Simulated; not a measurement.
# Ru2Cr4, PBE +U with spin-orbit coupling: a self-consistent calculation at fixed positions

Program: an electronic-structure code (development build), plane waves with its own PAW datasets. The cell is a known structure type with other elements put in, at an estimated volume. It was generated, and needn't be a real material.

## Input

Lengths are in Å, energies in eV and positions fractional. Keys for the starting density, mixing and convergence are left out.

```yaml
crystal:
  lattice:
    - [0.0, 4.325431, 4.325431]
    - [4.325431, 0.0, 4.325431]
    - [4.325431, 4.325431, 0.0]
  atoms:
    - { symbol: Ru, position: [0.0, 0.0, 0.0] }
    - { symbol: Ru, position: [0.25, 0.25, 0.25] }
    - { symbol: Cr, position: [0.625, 0.625, 0.625] }
    - { symbol: Cr, position: [0.125, 0.625, 0.625] }
    - { symbol: Cr, position: [0.625, 0.625, 0.125] }
    - { symbol: Cr, position: [0.625, 0.125, 0.625] }
kpoints:
  mp_grid: { grid: [4, 4, 4], shift: [0.0, 0.0, 0.0] }
magnetization:
  noncollinear: true
  spin_orbit: true
scf:
  occupations: { method: gaussian, width: 0.0124 }
hamiltonian:
  pseudopotentials: { kind: paw_fr }
  xc: pbe
  hubbard:
    projectors: all-electron-ortho-atomic
    sites: [{ species: Ru, l: d, u_eff: 2.61 }]
basis:
  ecutwfc: 420
```

## Result

- Free energy: -25247.8682 eV per cell, -4207.9780 eV per atom (its zero depends on the PAW datasets)
- Energy extrapolated to zero smearing: -25247.8674 eV per cell
- Valence electrons: 88
- k-points at the start of the run: 8
- Spin: spinor wavefunctions, with every site's spin moment under 0.01 μB

Electrons near each atom are the smooth valence density's integral over a sphere (radii in Å: Ru 1.40, Cr 1.40). The spheres may overlap, only waves up to 11 Å⁻¹ are summed, and the values aren't ionic charges.

| Atom | Electrons |
|---|---|
| Ru 1 | 14.40 |
| Ru 2 | 14.40 |
| Cr 3 | 12.62 |
| Cr 4 | 12.62 |
| Cr 5 | 12.62 |
| Cr 6 | 12.62 |

Eigenvalues of the Hubbard occupation matrices (spin and orbital together):

- Ru 1 4d: 0.11 0.11 0.85 0.85 0.85 0.85 0.90 0.90 0.90 0.90
- Ru 2 4d: 0.11 0.11 0.85 0.85 0.85 0.85 0.90 0.90 0.90 0.90

Long-wave Fourier components of the smooth valence density, as its integral over the cell times exp(-iG·r), in electrons:

| h k l | d, Å | Re | Im |
|---|---|---|---|
| 0 0 1 | 4.995 | -3.56 | 3.56 |
| 0 1 0 | 4.995 | -3.56 | 3.56 |
| 1 0 0 | 4.995 | -3.56 | 3.56 |
| 1 1 1 | 4.995 | -3.56 | -3.56 |
| 0 1 -1 | 3.058 | 19.7 | 0.00 |
| 1 0 -1 | 3.058 | 19.7 | 0.00 |
| 1 1 2 | 3.058 | 19.7 | 0.00 |
| 1 2 1 | 3.058 | 19.7 | 0.00 |
| 1 -1 0 | 3.058 | 19.7 | 0.00 |
| 2 1 1 | 3.058 | 19.7 | 0.00 |
| 0 1 2 | 2.608 | 20.1 | 20.1 |
| 0 2 1 | 2.608 | 20.1 | 20.1 |
| 1 0 2 | 2.608 | 20.1 | 20.1 |
| 1 1 -1 | 2.608 | 20.1 | -20.1 |

A later search on this cell and these settings reached a state 1431 meV per atom lower, so the state above isn't the ground state.
